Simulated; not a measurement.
# Bi4Zn4, a composed functional: a self-consistent calculation at fixed positions

Program: an electronic-structure code (development build), plane waves with its own PAW datasets. The cell is strained, with displaced atoms. It was generated, and needn't be a real material.

## Input

Lengths are in Å, energies in eV and positions fractional. Keys for the starting density, mixing and convergence are left out.

```yaml
crystal:
  lattice:
    - [6.885329, 3.968673, -0.016192]
    - [-2.301388, 3.979547, 0.007506]
    - [2.272869, 3.977053, 7.375119]
  atoms:
    - { symbol: Bi, position: [0.464264, 0.836022, 0.379913] }
    - { symbol: Bi, position: [0.992479, 0.306473, 0.39414] }
    - { symbol: Bi, position: [0.421375, 0.039471, 0.843544] }
    - { symbol: Bi, position: [0.849849, 0.482971, 0.93544] }
    - { symbol: Zn, position: [0.164955, 0.439928, 0.029676] }
    - { symbol: Zn, position: [0.646915, 0.981583, 0.020334] }
    - { symbol: Zn, position: [0.113119, 0.744244, 0.480706] }
    - { symbol: Zn, position: [0.60672, 0.264056, 0.502108] }
kpoints:
  mp_grid: { grid: [3, 4, 3], shift: [0.0, 0.5, 0.0] }
magnetization:
  spin_polarized: false
scf:
  occupations: { method: fermi_dirac }
  lower_state_search: "off"
hamiltonian:
  pseudopotentials: { kind: paw }
  xc: { exchange: rpbe, correlation: pbe }
basis:
  ecutwfc: 420
```

## Result

- Free energy: -62943.8166 eV per cell, -7867.9771 eV per atom (its zero depends on the PAW datasets)
- Energy extrapolated to zero smearing: -62943.7093 eV per cell
- Valence electrons: 108
- k-points at the start of the run: 18
- Spin: not polarised

Electrons near each atom are the smooth valence density's integral over a sphere (radii in Å: Bi 1.40, Zn 1.40). The spheres may overlap, only waves up to 11 Å⁻¹ are summed, and the values aren't ionic charges.

| Atom | Electrons |
|---|---|
| Bi 1 | 12.89 |
| Bi 2 | 12.92 |
| Bi 3 | 12.84 |
| Bi 4 | 12.80 |
| Zn 5 | 11.02 |
| Zn 6 | 11.26 |
| Zn 7 | 11.22 |
| Zn 8 | 11.16 |

Long-wave Fourier components of the smooth valence density, as its integral over the cell times exp(-iG·r), in electrons:

| h k l | d, Å | Re | Im |
|---|---|---|---|
| 0 0 1 | 7.379 | -0.77 | -5.70 |
| 1 0 0 | 7.009 | -4.86 | 1.05 |
| 1 0 1 | 6.985 | -3.32 | 0.38 |
| 0 1 1 | 4.393 | 0.41 | -0.21 |
| 0 1 0 | 4.385 | 0.99 | -7.15 |
| 1 0 -1 | 4.191 | 0.98 | 12.0 |
| 1 0 2 | 4.175 | 8.98 | 4.95 |
| 1 -1 0 | 3.982 | -43.3 | 5.02 |
| 1 1 1 | 3.977 | -36.1 | -1.00 |
| 2 0 1 | 3.974 | -36.0 | 2.83 |
| 0 0 2 | 3.690 | 41.7 | 30.8 |
| 1 -1 -1 | 3.511 | -16.3 | 9.58 |
| 2 0 0 | 3.505 | 16.1 | -13.4 |
| 1 1 2 | 3.502 | 25.5 | 6.18 |

This state isn't known to be the ground state.
